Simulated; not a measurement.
# F5BrCaPb, r2SCAN: a self-consistent calculation at fixed positions

Program: an electronic-structure code (development build), plane waves with its own PAW datasets. The cell is a crystal's, with a point defect. It was generated, and needn't be a real material.

## Input

Lengths are in Å, energies in eV and positions fractional. Keys for the starting density, mixing and convergence are left out.

```yaml
crystal:
  lattice:
    - [-0.064526, 4.539694, 4.496363]
    - [4.29835, 0.080389, 4.351448]
    - [4.460381, 4.55681, -0.081642]
  atoms:
    - { symbol: F, position: [0.714618, 0.215246, 0.278235] }
    - { symbol: F, position: [0.239679, 0.715042, 0.25404] }
    - { symbol: F, position: [0.318974, 0.695622, 0.778481] }
    - { symbol: F, position: [0.749345, 0.254807, 0.74153] }
    - { symbol: F, position: [0.262944, 0.238348, 0.738834] }
    - { symbol: Br, position: [0.716795, 0.803604, 0.228052] }
    - { symbol: Ca, position: [0.467804, 0.497188, 0.534786] }
    - { symbol: Pb, position: [0.021893, 0.975566, 0.967083] }
kpoints:
  mp_grid: { grid: [4, 4, 4], shift: [0.0, 0.0, 0.5] }
magnetization:
  spin_polarized: false
scf:
  occupations: { method: fermi_dirac }
  lower_state_search: "off"
hamiltonian:
  pseudopotentials: { kind: paw }
  xc: r2scan
total_charge: 2
basis:
  ecutwfc: 500
```

## Result

- Free energy: -20585.2130 eV per cell, -2573.1516 eV per atom (its zero depends on the PAW datasets)
- Energy extrapolated to zero smearing: -20585.0468 eV per cell
- Valence electrons: 64
- k-points at the start of the run: 32
- Spin: not polarised

Electrons near each atom are the smooth valence density's integral over a sphere (radii in Å: F 0.96, Br 1.40, Ca 1.40, Pb 1.40). The spheres may overlap, only waves up to 11 Å⁻¹ are summed, and the values aren't ionic charges.

| Atom | Electrons |
|---|---|
| F 1 | 6.47 |
| F 2 | 6.53 |
| F 3 | 6.68 |
| F 4 | 6.57 |
| F 5 | 6.60 |
| Br 6 | 6.00 |
| Ca 7 | 8.74 |
| Pb 8 | 11.85 |

Long-wave Fourier components of the smooth valence density, as its integral over the cell times exp(-iG·r), in electrons:

| h k l | d, Å | Re | Im |
|---|---|---|---|
| 0 0 1 | 5.252 | 2.58 | 5.49 |
| 1 0 0 | 5.224 | -2.42 | -4.21 |
| 1 1 1 | 5.122 | 7.90 | 0.96 |
| 0 1 0 | 5.000 | 2.33 | -0.80 |
| 1 0 1 | 4.507 | 26.2 | -2.03 |
| 1 1 0 | 4.460 | 30.3 | 6.15 |
| 0 1 1 | 4.407 | 26.5 | 2.10 |
| 1 0 -1 | 3.218 | 4.76 | 0.05 |
| 2 1 1 | 3.194 | 3.26 | -1.57 |
| 1 1 2 | 3.187 | -0.18 | 3.42 |
| 0 1 -1 | 3.147 | 4.21 | 6.39 |
| 1 -1 0 | 3.116 | 0.57 | 4.12 |
| 1 2 1 | 3.057 | 4.51 | 2.68 |
| 2 1 0 | 2.733 | -1.41 | 0.00 |

This state isn't known to be the ground state.
